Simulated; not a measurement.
# Ta4O10, a composed functional: a self-consistent calculation at fixed positions

Program: an electronic-structure code (development build), plane waves with its own PAW datasets. The cell is strained, with displaced atoms. It was generated, and needn't be a real material.

## Input

Lengths are in Å, energies in eV and positions fractional. Keys for the starting density, mixing and convergence are left out.

```yaml
crystal:
  lattice:
    - [6.40516614, 2.44259638, -0.01754559]
    - [6.40292705, -2.43669832, -0.02283744]
    - [1.381299, -0.0052125, -5.40643394]
  atoms:
    - { symbol: Ta, position: [0.369465, 0.9053392, 0.72286166] }
    - { symbol: Ta, position: [0.10945036, 0.63898976, 0.74085903] }
    - { symbol: Ta, position: [0.65309289, 0.08386716, 0.24854987] }
    - { symbol: Ta, position: [0.88080982, 0.38711542, 0.24630017] }
    - { symbol: O, position: [0.12989584, 0.87647581, 0.74967567] }
    - { symbol: O, position: [0.90974608, 0.09804771, 0.23305781] }
    - { symbol: O, position: [0.45678086, 0.3247845, 0.99051479] }
    - { symbol: O, position: [0.65818976, 0.55574664, 0.50045336] }
    - { symbol: O, position: [0.53513721, 0.67398891, 0.99089789] }
    - { symbol: O, position: [0.33276903, 0.41883882, 0.49131784] }
    - { symbol: O, position: [0.71991934, 0.87911241, 0.64019761] }
    - { symbol: O, position: [0.11930042, 0.2909589, 0.84721851] }
    - { symbol: O, position: [0.26626768, 0.14043605, 0.31577037] }
    - { symbol: O, position: [0.85099438, 0.73690309, 0.16601936] }
kpoints:
  mp_grid: { grid: [4, 4, 4], shift: [0.0, 0.0, 0.5] }
magnetization:
  spin_polarized: false
scf:
  occupations: { method: cold, width: 0.0132 }
  lower_state_search: "off"
hamiltonian:
  pseudopotentials: { kind: paw }
  xc: { exchange: { b88: 0.73, pbe: 0.27 }, correlation: lda }
basis:
  ecutwfc: 420
```

## Result

- Free energy: -45948.3561 eV per cell, -3282.0254 eV per atom (its zero depends on the PAW datasets)
- Energy extrapolated to zero smearing: -45948.3561 eV per cell
- Valence electrons: 112
- k-points at the start of the run: 32
- Spin: not polarised

Electrons near each atom are the smooth valence density's integral over a sphere (radii in Å: Ta 1.40, O 0.95). The spheres may overlap, only waves up to 11 Å⁻¹ are summed, and the values aren't ionic charges.

| Atom | Electrons |
|---|---|
| Ta 1 | 12.35 |
| Ta 2 | 12.27 |
| Ta 3 | 12.64 |
| Ta 4 | 12.51 |
| O 5 | 6.11 |
| O 6 | 5.97 |
| O 7 | 5.87 |
| O 8 | 6.01 |
| O 9 | 5.88 |
| O 10 | 5.88 |
| O 11 | 5.80 |
| O 12 | 5.76 |
| O 13 | 5.81 |
| O 14 | 5.91 |

Long-wave Fourier components of the smooth valence density, as its integral over the cell times exp(-iG·r), in electrons:

| h k l | d, Å | Re | Im |
|---|---|---|---|
| 1 1 0 | 6.200 | -7.66 | -0.03 |
| 0 0 1 | 5.402 | -1.07 | -0.85 |
| 1 1 1 | 4.697 | 1.35 | 1.09 |
| 1 0 0 | 4.543 | -0.07 | 0.33 |
| 0 1 0 | 4.538 | 1.66 | 0.99 |
| 0 1 1 | 3.647 | -23.8 | -2.66 |
| 1 1 -1 | 3.645 | 1.74 | -1.58 |
| 1 0 1 | 3.642 | 26.8 | -1.01 |
| 1 0 -1 | 3.333 | -23.4 | 1.89 |
| 0 1 -1 | 3.325 | 21.6 | -0.84 |
| 2 1 0 | 3.156 | 0.20 | -0.40 |
| 1 2 0 | 3.151 | 1.23 | 3.26 |
| 2 2 0 | 3.100 | -26.6 | -0.98 |
| 2 2 1 | 3.037 | 1.51 | 1.80 |

This state isn't known to be the ground state.
